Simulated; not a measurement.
# KCrF3, r2SCAN with spin-orbit coupling: a self-consistent calculation at fixed positions

Program: an electronic-structure code (development build), plane waves with its own PAW datasets. The cell is a known structure type with other elements put in, at an estimated volume. It was generated, and needn't be a real material.

## Input

Lengths are in Å, energies in eV and positions fractional. Keys for the starting density, mixing and convergence are left out.

```yaml
crystal:
  lattice:
    - [4.046573, 0.0, 0.0]
    - [0.0, 4.046573, 0.0]
    - [0.0, 0.0, 4.046573]
  atoms:
    - { symbol: K, position: [0.0, 0.0, 0.0] }
    - { symbol: Cr, position: [0.5, 0.5, 0.5], spin: 3, spin_axis: [0.0, 0.0, 1.0] }
    - { symbol: F, position: [0.5, 0.5, 0.0] }
    - { symbol: F, position: [0.0, 0.5, 0.5] }
    - { symbol: F, position: [0.5, 0.0, 0.5] }
kpoints:
  mp_grid: { grid: [5, 5, 5], shift: [0.5, 0.5, 0.5] }
magnetization:
  noncollinear: true
  spin_orbit: true
scf:
  occupations: { method: fermi_dirac }
hamiltonian:
  pseudopotentials: { kind: paw_fr }
  xc: r2scan
basis:
  ecutwfc: 500
```

## Result

- Free energy: -7358.3831 eV per cell, -1471.6766 eV per atom (its zero depends on the PAW datasets)
- Energy extrapolated to zero smearing: -7358.3732 eV per cell
- Valence electrons: 44
- k-points at the start of the run: 18
- Spin: spinor wavefunctions
- Total spin moment of the cell: about (0.0, 0.0, 4.0) μB

Electrons near each atom are the smooth valence density's integral over a sphere (radii in Å: K 1.40, Cr 1.40, F 0.96). The spheres may overlap, only waves up to 11 Å⁻¹ are summed, and the values aren't ionic charges. The spin moments are the program's own, under a smooth weight round each atom that overlaps its neighbours', so an atom can show some of a neighbour's spin and they needn't add up to the total.

| Atom | Electrons | Spin moment (x, y, z), μB |
|---|---|---|
| K 1 | 7.84 | 0.00, 0.00, 0.00 |
| Cr 2 | 13.64 | 0.00, 0.00, 3.42 |
| F 3 | 6.78 | 0.00, 0.00, 0.33 |
| F 4 | 6.78 | 0.00, 0.00, 0.33 |
| F 5 | 6.78 | 0.00, 0.00, 0.33 |

Long-wave Fourier components of the smooth valence density, as its integral over the cell times exp(-iG·r), in electrons:

| h k l | d, Å | Re | Im |
|---|---|---|---|
| 0 0 1 | 4.047 | -10.8 | 0.00 |
| 0 1 0 | 4.047 | -10.8 | 0.00 |
| 1 0 0 | 4.047 | -10.8 | 0.00 |
| 0 1 1 | 2.861 | 8.57 | 0.00 |
| 0 1 -1 | 2.861 | 8.57 | 0.00 |
| 1 0 1 | 2.861 | 8.57 | 0.00 |
| 1 0 -1 | 2.861 | 8.57 | 0.00 |
| 1 1 0 | 2.861 | 8.57 | 0.00 |
| 1 -1 0 | 2.861 | 8.57 | 0.00 |
| 1 1 1 | 2.336 | 9.92 | 0.00 |
| 1 1 -1 | 2.336 | 9.92 | 0.00 |
| 1 -1 1 | 2.336 | 9.92 | 0.00 |
| 1 -1 -1 | 2.336 | 9.92 | 0.00 |
| 0 0 2 | 2.023 | 22.1 | 0.00 |

This state isn't known to be the ground state.
